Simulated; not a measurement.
# Sn6Yb2, revPBE: a self-consistent calculation at fixed positions

Program: an electronic-structure code (development build), plane waves with its own PAW datasets. The cell is a known structure type with other elements put in, at an estimated volume. It was generated, and needn't be a real material.

## Input

Lengths are in Å, energies in eV and positions fractional. Keys for the starting density, mixing and convergence are left out.

```yaml
crystal:
  lattice:
    - [5.45185199, 0.0, 0.0]
    - [0.0, 5.45185199, 0.0]
    - [0.0, 0.0, 5.45185199]
  atoms:
    - { symbol: Sn, position: [0.25, 0.0, 0.5] }
    - { symbol: Sn, position: [0.5, 0.75, 0.0] }
    - { symbol: Sn, position: [0.75, 0.0, 0.5] }
    - { symbol: Sn, position: [0.5, 0.25, 0.0] }
    - { symbol: Sn, position: [0.0, 0.5, 0.75] }
    - { symbol: Sn, position: [0.0, 0.5, 0.25] }
    - { symbol: Yb, position: [0.0, 0.0, 0.0], spin: 1.0 }
    - { symbol: Yb, position: [0.5, 0.5, 0.5], spin: 1.0 }
kpoints:
  mp_grid: { grid: [4, 4, 4], shift: [0.0, 0.0, 0.0] }
magnetization:
  spin_polarized: true
scf:
  occupations: { method: fermi_dirac, width: 0.0243 }
  lower_state_search: "off"
hamiltonian:
  pseudopotentials: { kind: paw }
  xc: revpbe
basis:
  ecutwfc: 420
```

## Result

- Free energy: -63787.2323 eV per cell, -7973.4040 eV per atom (its zero depends on the PAW datasets)
- Energy extrapolated to zero smearing: -63787.2288 eV per cell
- Valence electrons: 132
- k-points at the start of the run: 10
- Spin: collinear, with every site's spin moment under 0.01 μB

Electrons near each atom are the smooth valence density's integral over a sphere (radii in Å: Sn 1.40, Yb 1.40). The spheres may overlap, only waves up to 11 Å⁻¹ are summed, and the values aren't ionic charges.

| Atom | Electrons |
|---|---|
| Sn 1 | 12.49 |
| Sn 2 | 12.49 |
| Sn 3 | 12.49 |
| Sn 4 | 12.49 |
| Sn 5 | 12.49 |
| Sn 6 | 12.49 |
| Yb 7 | 22.38 |
| Yb 8 | 22.38 |

Long-wave Fourier components of the smooth valence density, as its integral over the cell times exp(-iG·r), in electrons:

| h k l | d, Å | Re | Im |
|---|---|---|---|
| 0 1 1 | 3.855 | 17.8 | 0.00 |
| 0 1 -1 | 3.855 | 17.8 | 0.00 |
| 1 0 1 | 3.855 | 17.8 | 0.00 |
| 1 0 -1 | 3.855 | 17.8 | 0.00 |
| 1 1 0 | 3.855 | 17.8 | 0.00 |
| 1 -1 0 | 3.855 | 17.8 | 0.00 |
| 0 0 2 | 2.726 | 45.8 | 0.00 |
| 0 2 0 | 2.726 | 45.8 | 0.00 |
| 2 0 0 | 2.726 | 45.8 | 0.00 |
| 0 1 2 | 2.438 | 26.6 | 0.00 |
| 0 1 -2 | 2.438 | 26.6 | 0.00 |
| 0 2 1 | 2.438 | -26.6 | 0.00 |
| 0 2 -1 | 2.438 | -26.6 | 0.00 |
| 1 0 2 | 2.438 | -26.6 | 0.00 |

This state isn't known to be the ground state.
